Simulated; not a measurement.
# I2Li2O4H8, r2SCAN: a self-consistent calculation at fixed positions

Program: an electronic-structure code (development build), plane waves with its own PAW datasets. The cell is strained, with displaced atoms. It was generated, and needn't be a real material.

## Input

Lengths are in Å, energies in eV and positions fractional. Keys for the starting density, mixing and convergence are left out.

```yaml
crystal:
  lattice:
    - [5.546123, 0.060303, 0.117663]
    - [2.785945, 6.346882, 0.068579]
    - [1.309715, 3.121397, 6.062419]
  atoms:
    - { symbol: I, position: [0.259774, 0.134522, 0.2185] }
    - { symbol: I, position: [0.742224, 0.873723, 0.771997] }
    - { symbol: Li, position: [0.30344, 0.400799, 0.477613] }
    - { symbol: Li, position: [0.696155, 0.600826, 0.523392] }
    - { symbol: O, position: [0.986105, 0.708229, 0.305072] }
    - { symbol: O, position: [0.011998, 0.289626, 0.697469] }
    - { symbol: O, position: [0.608115, 0.487334, 0.301922] }
    - { symbol: O, position: [0.391522, 0.515219, 0.697717] }
    - { symbol: H, position: [0.97645, 0.70916, 0.175907] }
    - { symbol: H, position: [0.013536, 0.282769, 0.831356] }
    - { symbol: H, position: [0.073224, 0.802046, 0.283048] }
    - { symbol: H, position: [0.932748, 0.188614, 0.71062] }
    - { symbol: H, position: [0.566343, 0.627847, 0.170283] }
    - { symbol: H, position: [0.437363, 0.376964, 0.820472] }
    - { symbol: H, position: [0.729864, 0.363564, 0.261469] }
    - { symbol: H, position: [0.264678, 0.637336, 0.737681] }
kpoints:
  mp_grid: { grid: [4, 3, 3], shift: [0.0, 0.0, 0.5] }
magnetization:
  spin_polarized: false
scf:
  occupations: { method: cold, width: 0.04 }
  lower_state_search: "off"
hamiltonian:
  pseudopotentials: { kind: paw }
  xc: r2scan
basis:
  ecutwfc: 500
```

## Result

- Free energy: -17875.5069 eV per cell, -1117.2192 eV per atom (its zero depends on the PAW datasets)
- Energy extrapolated to zero smearing: -17875.5069 eV per cell
- Valence electrons: 72
- k-points at the start of the run: 19
- Spin: not polarised

Electrons near each atom are the smooth valence density's integral over a sphere (radii in Å: I 1.40, Li 1.40, O 0.95, H 0.66). The spheres may overlap, only waves up to 11 Å⁻¹ are summed, and the values aren't ionic charges.

| Atom | Electrons |
|---|---|
| I 1 | 15.14 |
| I 2 | 15.14 |
| Li 3 | 3.01 |
| Li 4 | 3.02 |
| O 5 | 6.16 |
| O 6 | 6.13 |
| O 7 | 6.07 |
| O 8 | 6.11 |
| H 9 | 1.22 |
| H 10 | 1.21 |
| H 11 | 1.24 |
| H 12 | 1.15 |
| H 13 | 1.16 |
| H 14 | 1.28 |
| H 15 | 1.02 |
| H 16 | 1.02 |

Long-wave Fourier components of the smooth valence density, as its integral over the cell times exp(-iG·r), in electrons:

| h k l | d, Å | Re | Im |
|---|---|---|---|
| 0 0 1 | 6.029 | -6.42 | 0.19 |
| 0 1 0 | 5.612 | 0.02 | -0.41 |
| 0 1 1 | 5.578 | 1.55 | -0.07 |
| 1 0 0 | 5.055 | 0.61 | 0.09 |
| 1 1 1 | 4.706 | -16.7 | 0.18 |
| 1 1 0 | 4.693 | -14.6 | 0.56 |
| 1 0 1 | 3.892 | -16.5 | -0.53 |
| 1 0 -1 | 3.855 | 16.5 | -0.87 |
| 0 1 -1 | 3.402 | 15.8 | -1.22 |
| 0 1 2 | 3.380 | -15.9 | -0.67 |
| 1 2 1 | 3.375 | 1.34 | -0.07 |
| 1 -1 0 | 3.221 | 23.4 | 0.38 |
| 1 -1 -1 | 3.204 | 30.5 | -0.15 |
| 1 1 2 | 3.163 | 0.91 | 0.25 |

This state isn't known to be the ground state.
